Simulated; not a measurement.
# Ti2C2, LDA: a self-consistent calculation at fixed positions

Program: an electronic-structure code (development build), plane waves with its own PAW datasets. The cell is strained, with displaced atoms. It was generated, and needn't be a real material.

## Input

Lengths are in Å, energies in eV and positions fractional. Keys for the starting density, mixing and convergence are left out.

```yaml
crystal:
  lattice:
    - [-2.195064, 0.041447, 2.139904]
    - [2.240602, -0.0383, 2.185442]
    - [-0.079746, 4.475738, 0.003147]
  atoms:
    - { symbol: Ti, position: [0.968165, 0.998131, 0.002559], spin: 1, spin_axis: [1.0, 0.0, 0.0] }
    - { symbol: Ti, position: [0.490243, 0.501133, 0.530332], spin: 1, spin_axis: [1.0, 0.0, 0.0] }
    - { symbol: C, position: [0.010237, 0.990897, 0.480859] }
    - { symbol: C, position: [0.494544, 0.476959, 0.986435] }
kpoints:
  mp_grid: { grid: [6, 6, 4], shift: [0.0, 0.0, 0.0] }
magnetization:
  noncollinear: true
  spin_orbit: false
  spin_spiral: { q: [0.166667, 0.0, 0.0] }
scf:
  occupations: { method: fermi_dirac }
hamiltonian:
  pseudopotentials: { kind: paw }
  xc: lda
basis:
  ecutwfc: 420
```

## Result

- Free energy: -5389.7155 eV per cell, -1347.4289 eV per atom (its zero depends on the PAW datasets)
- Energy extrapolated to zero smearing: -5389.7058 eV per cell
- Valence electrons: 32
- k-points at the start of the run: 76
- Spin: spinor wavefunctions, with every site's spin moment under 0.01 μB

Electrons near each atom are the smooth valence density's integral over a sphere (radii in Å: Ti 1.40, C 1.06). The spheres may overlap, only waves up to 11 Å⁻¹ are summed, and the values aren't ionic charges.

| Atom | Electrons |
|---|---|
| Ti 1 | 11.38 |
| Ti 2 | 11.41 |
| C 3 | 3.80 |
| C 4 | 3.85 |

Long-wave Fourier components of the smooth valence density, as its integral over the cell times exp(-iG·r), in electrons:

| h k l | d, Å | Re | Im |
|---|---|---|---|
| 0 0 1 | 4.474 | 0.17 | 1.52 |
| 0 1 0 | 3.128 | 0.01 | -0.08 |
| 1 0 0 | 3.064 | -0.14 | 0.78 |
| 0 1 -1 | 2.593 | 8.71 | 1.37 |
| 1 0 1 | 2.559 | 8.58 | -0.01 |
| 0 1 1 | 2.535 | 8.63 | -2.08 |
| 1 0 -1 | 2.498 | 8.26 | 3.35 |
| 0 0 2 | 2.237 | 13.6 | -1.53 |
| 1 -1 0 | 2.216 | 13.8 | 1.00 |
| 1 1 0 | 2.162 | 13.2 | 1.62 |
| 1 -1 1 | 2.015 | -0.03 | 1.40 |
| 1 -1 -1 | 1.958 | 0.07 | -0.23 |
| 1 1 1 | 1.948 | -0.06 | 1.70 |
| 1 1 -1 | 1.945 | 0.04 | 0.14 |

This state isn't known to be the ground state.
